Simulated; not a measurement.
# Ag2Te4Ga2, PBE: a self-consistent calculation at fixed positions

Program: an electronic-structure code (development build), plane waves with its own PAW datasets. The cell matches entry 1509354 of the Crystallography Open Database, at 1.025 times its volume per atom.

## Input

Lengths are in Å, energies in eV and positions fractional. Keys for the starting density, mixing and convergence are left out.

```yaml
crystal:
  lattice:
    - [0.0, 6.339388, 0.0]
    - [6.339388, 0.0, 0.0]
    - [3.169694, 3.169694, -6.018789]
  atoms:
    - { symbol: Ag, position: [0.0, 0.0, 0.0] }
    - { symbol: Ag, position: [0.75, 0.25, 0.5] }
    - { symbol: Te, position: [0.375, 0.385, 0.75] }
    - { symbol: Te, position: [0.615, 0.125, 0.25] }
    - { symbol: Te, position: [0.875, 0.865, 0.75] }
    - { symbol: Te, position: [0.135, 0.625, 0.25] }
    - { symbol: Ga, position: [0.5, 0.5, 0.0] }
    - { symbol: Ga, position: [0.25, 0.75, 0.5] }
kpoints:
  mp_grid: { grid: [3, 3, 3], shift: [0.0, 0.0, 0.5] }
magnetization:
  spin_polarized: false
scf:
  occupations: { method: fermi_dirac }
  lower_state_search: "off"
hamiltonian:
  pseudopotentials: { kind: paw }
  xc: pbe
basis:
  ecutwfc: 420
```

## Result

- Free energy: -50669.1839 eV per cell, -6333.6480 eV per atom (its zero depends on the PAW datasets)
- Energy extrapolated to zero smearing: -50669.1835 eV per cell
- Valence electrons: 128
- k-points at the start of the run: 6
- Spin: not polarised

Electrons near each atom are the smooth valence density's integral over a sphere (radii in Å: Ag 1.40, Te 1.40, Ga 1.40). The spheres may overlap, only waves up to 11 Å⁻¹ are summed, and the values aren't ionic charges.

| Atom | Electrons |
|---|---|
| Ag 1 | 18.14 |
| Ag 2 | 18.14 |
| Te 3 | 14.17 |
| Te 4 | 14.17 |
| Te 5 | 14.17 |
| Te 6 | 14.17 |
| Ga 7 | 11.99 |
| Ga 8 | 11.99 |

Long-wave Fourier components of the smooth valence density, as its integral over the cell times exp(-iG·r), in electrons:

| h k l | d, Å | Re | Im |
|---|---|---|---|
| 0 1 0 | 5.609 | 4.13 | -4.13 |
| 0 1 1 | 5.609 | 4.13 | 4.13 |
| 1 0 0 | 5.609 | 4.13 | 4.13 |
| 1 0 1 | 5.609 | 4.13 | -4.13 |
| 1 1 0 | 3.595 | 48.0 | 43.1 |
| 1 1 2 | 3.595 | 48.0 | -43.1 |
| 1 -1 1 | 3.595 | 48.0 | 43.1 |
| 1 -1 -1 | 3.595 | 48.0 | -43.1 |
| 0 1 2 | 3.390 | 5.07 | -5.07 |
| 0 1 -1 | 3.390 | 5.07 | 5.07 |
| 1 0 2 | 3.390 | 5.07 | 5.07 |
| 1 0 -1 | 3.390 | 5.07 | -5.07 |
| 0 2 1 | 3.170 | 5.67 | 0.00 |
| 2 0 1 | 3.170 | 5.67 | 0.00 |

This state isn't known to be the ground state.
